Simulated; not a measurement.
# Fe2N2, r2SCAN: a self-consistent calculation at fixed positions

Program: an electronic-structure code (development build), plane waves with its own PAW datasets. The cell is a known structure type with other elements put in, at an estimated volume. It was generated, and needn't be a real material.

## Input

Lengths are in Å, energies in eV and positions fractional. Keys for the starting density, mixing and convergence are left out.

```yaml
crystal:
  lattice:
    - [4.21968585, 2.10984292, 2.10984292]
    - [2.10984292, 4.21968585, 2.10984292]
    - [2.10984292, 2.10984292, 4.21968585]
  atoms:
    - { symbol: Fe, position: [0.0, 0.0, 0.0], spin: 4.0 }
    - { symbol: Fe, position: [0.5, 0.5, 0.5], spin: -4.0 }
    - { symbol: "N", position: [0.25, 0.25, 0.25] }
    - { symbol: "N", position: [0.75, 0.75, 0.75] }
kpoints:
  mp_grid: { grid: [7, 7, 7], shift: [0.5, 0.5, 0.5] }
magnetization:
  spin_polarized: true
scf:
  occupations: { method: fermi_dirac }
hamiltonian:
  pseudopotentials: { kind: paw }
  xc: r2scan
basis:
  ecutwfc: 500
```

## Result

- Free energy: -9741.1027 eV per cell, -2435.2757 eV per atom (its zero depends on the PAW datasets)
- Energy extrapolated to zero smearing: -9741.0891 eV per cell
- Valence electrons: 42
- k-points at the start of the run: 44
- Spin: collinear
- Total spin moment of the cell: about 0.0 μB

Electrons near each atom are the smooth valence density's integral over a sphere (radii in Å: Fe 1.40, N 1.02). The spheres may overlap, only waves up to 11 Å⁻¹ are summed, and the values aren't ionic charges. The spin moments are the program's own, from other spheres that don't overlap.

| Atom | Electrons | Spin moment, μB |
|---|---|---|
| Fe 1 | 15.78 | 3.57 |
| Fe 2 | 15.78 | -3.57 |
| N 3 | 4.97 | 0.00 |
| N 4 | 4.97 | 0.00 |

Long-wave Fourier components of the smooth valence density, as its integral over the cell times exp(-iG·r), in electrons:

| h k l | d, Å | Re | Im |
|---|---|---|---|
| 0 1 1 | 2.436 | 14.1 | 0.00 |
| 1 0 1 | 2.436 | 14.1 | 0.00 |
| 1 1 0 | 2.436 | 14.1 | 0.00 |
| 2 2 2 | 2.436 | 14.1 | 0.00 |
| 1 1 2 | 2.110 | 22.2 | 0.00 |
| 1 2 1 | 2.110 | 22.2 | 0.00 |
| 2 1 1 | 2.110 | 22.2 | 0.00 |
| 0 1 -1 | 1.492 | 13.8 | 0.00 |
| 1 0 -1 | 1.492 | 13.8 | 0.00 |
| 1 -1 0 | 1.492 | 13.8 | 0.00 |
| 3 3 2 | 1.492 | 13.8 | 0.00 |
| 2 3 3 | 1.492 | 13.8 | 0.00 |
| 3 2 3 | 1.492 | 13.8 | 0.00 |
| 0 0 2 | 1.272 | 7.98 | 0.00 |

This state isn't known to be the ground state.
